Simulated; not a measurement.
# Y2C2Br2, Hartree-Fock: a self-consistent calculation at fixed positions

Program: an electronic-structure code (development build), plane waves with its own PAW datasets. The cell is a known structure type with other elements put in, then strained and with its atoms displaced. It was generated, and needn't be a real material.

## Input

Lengths are in Å, energies in eV and positions fractional. Keys for the starting density, mixing and convergence are left out.

```yaml
crystal:
  lattice:
    - [0.031803, 3.64392, -0.089639]
    - [3.349356, -1.792452, 0.034698]
    - [0.537168, 0.245545, -9.775377]
  atoms:
    - { symbol: "Y", position: [0.13813, 0.287289, 0.864808] }
    - { symbol: "Y", position: [0.845748, 0.706421, 0.136968] }
    - { symbol: C, position: [0.430798, 0.856085, 0.968896] }
    - { symbol: C, position: [0.577123, 0.154112, 0.030666] }
    - { symbol: Br, position: [0.179323, 0.346107, 0.32734] }
    - { symbol: Br, position: [0.835032, 0.666177, 0.667584] }
kpoints:
  mp_grid: { grid: [4, 4, 1], shift: [0, 0, 0] }
magnetization:
  spin_polarized: false
scf:
  occupations: { method: fermi_dirac }
hamiltonian:
  pseudopotentials: { kind: paw }
  xc: hf
basis:
  ecutwfc: 420
```

## Result

The hybrid ran on the mesh above. Its free energy and density were then corrected to a 6×5×2 mesh, by adding the change that a PBE run showed between the two meshes.

- Free energy: -13593.9998 eV per cell, -2265.6666 eV per atom (its zero depends on the PAW datasets)
- Valence electrons: 44
- k-points at the start of the run: 10
- Spin: not polarised

Electrons near each atom are the smooth valence density's integral over a sphere (radii in Å: Y 1.40, C 1.06, Br 1.40). The spheres may overlap, only waves up to 11 Å⁻¹ are summed, and the values aren't ionic charges.

| Atom | Electrons |
|---|---|
| Y 1 | 8.99 |
| Y 2 | 9.01 |
| C 3 | 4.73 |
| C 4 | 4.74 |
| Br 5 | 6.26 |
| Br 6 | 6.24 |

Long-wave Fourier components of the smooth valence density, as its integral over the cell times exp(-iG·r), in electrons:

| h k l | d, Å | Re | Im |
|---|---|---|---|
| 0 0 1 | 9.765 | 14.4 | -0.15 |
| 0 0 2 | 4.882 | -1.24 | -0.15 |
| 0 1 0 | 3.359 | -3.70 | 0.00 |
| 0 0 3 | 3.255 | 1.59 | 0.50 |
| 0 1 1 | 3.234 | 5.02 | 0.11 |
| 1 0 0 | 3.220 | 5.21 | 0.33 |
| 1 -1 0 | 3.181 | 5.44 | 0.16 |
| 1 0 1 | 3.125 | 0.64 | 0.77 |
| 0 1 -1 | 3.122 | 0.19 | -0.71 |
| 1 -1 1 | 3.039 | -3.60 | -0.07 |
| 1 -1 -1 | 3.011 | 0.83 | 0.49 |
| 1 0 -1 | 2.996 | -3.56 | -0.18 |
| 0 1 2 | 2.845 | 15.6 | 0.02 |
| 1 0 2 | 2.780 | 6.17 | 0.30 |

This state isn't known to be the ground state.
